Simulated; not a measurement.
# Nb5Si2O9, PBE: a self-consistent calculation at fixed positions

Program: an electronic-structure code (development build), plane waves with its own PAW datasets. The cell is a known structure type with other elements put in, then strained and with its atoms displaced. It was generated, and needn't be a real material.

## Input

Lengths are in Å, energies in eV and positions fractional. Keys for the starting density, mixing and convergence are left out.

```yaml
crystal:
  lattice:
    - [3.823684, 0.090492, 0.018669]
    - [0.090492, 3.874354, -0.007988]
    - [0.0543, -0.023233, 11.267535]
  atoms:
    - { symbol: Nb, position: [0.999801, 0.506524, 0.502026] }
    - { symbol: Nb, position: [0.497465, 0.998468, 0.503553] }
    - { symbol: Nb, position: [0.488894, 0.502495, 0.336435] }
    - { symbol: Nb, position: [0.498743, 0.50493, 0.664226] }
    - { symbol: Nb, position: [0.491751, 0.490217, 0.995477] }
    - { symbol: Si, position: [0.007108, 0.988806, 0.165788] }
    - { symbol: Si, position: [0.001394, 0.992755, 0.829535] }
    - { symbol: O, position: [0.004082, 0.998784, 0.499989] }
    - { symbol: O, position: [0.998346, 0.49698, 0.320347] }
    - { symbol: O, position: [0.503816, 0.9987, 0.319937] }
    - { symbol: O, position: [0.000507, 0.49658, 0.679737] }
    - { symbol: O, position: [0.494779, 0.993106, 0.681699] }
    - { symbol: O, position: [0.500081, 0.495197, 0.158389] }
    - { symbol: O, position: [0.507926, 0.48927, 0.841904] }
    - { symbol: O, position: [0.997864, 0.489323, 0.999413] }
    - { symbol: O, position: [0.49823, 0.005861, 0.998712] }
kpoints:
  mp_grid: { grid: [5, 5, 2], shift: [0.0, 0.0, 0.0] }
magnetization:
  spin_polarized: false
scf:
  occupations: { method: fermi_dirac }
  lower_state_search: "off"
hamiltonian:
  pseudopotentials: { kind: paw }
  xc: pbe
basis:
  ecutwfc: 420
```

## Result

- Free energy: -29136.8623 eV per cell, -1821.0539 eV per atom (its zero depends on the PAW datasets)
- Energy extrapolated to zero smearing: -29136.7554 eV per cell
- Valence electrons: 127
- k-points at the start of the run: 26
- Spin: not polarised

Electrons near each atom are the smooth valence density's integral over a sphere (radii in Å: Nb 1.40, Si 1.40, O 0.95). The spheres may overlap, only waves up to 11 Å⁻¹ are summed, and the values aren't ionic charges.

| Atom | Electrons |
|---|---|
| Nb 1 | 12.83 |
| Nb 2 | 12.85 |
| Nb 3 | 12.75 |
| Nb 4 | 12.83 |
| Nb 5 | 13.36 |
| Si 6 | 2.55 |
| Si 7 | 2.61 |
| O 8 | 6.11 |
| O 9 | 5.92 |
| O 10 | 5.88 |
| O 11 | 5.94 |
| O 12 | 5.91 |
| O 13 | 5.84 |
| O 14 | 5.93 |
| O 15 | 5.84 |
| O 16 | 5.81 |

Long-wave Fourier components of the smooth valence density, as its integral over the cell times exp(-iG·r), in electrons:

| h k l | d, Å | Re | Im |
|---|---|---|---|
| 0 0 1 | 11.267 | -19.2 | 0.94 |
| 0 0 2 | 5.633 | 17.2 | 0.01 |
| 0 1 0 | 3.871 | -27.7 | -0.41 |
| 1 0 0 | 3.820 | -27.4 | -1.18 |
| 0 0 3 | 3.756 | 19.0 | 1.43 |
| 0 1 -1 | 3.666 | -7.99 | -1.80 |
| 0 1 1 | 3.656 | -8.11 | -1.98 |
| 1 0 1 | 3.629 | -8.54 | -0.07 |
| 1 0 -1 | 3.607 | -7.83 | 0.62 |
| 0 1 -2 | 3.197 | 6.06 | -0.13 |
| 0 1 2 | 3.184 | 6.92 | -1.04 |
| 1 0 2 | 3.176 | 6.62 | -0.76 |
| 1 0 -2 | 3.147 | 6.74 | -0.04 |
| 0 0 4 | 2.817 | 15.4 | 0.06 |

This state isn't known to be the ground state.
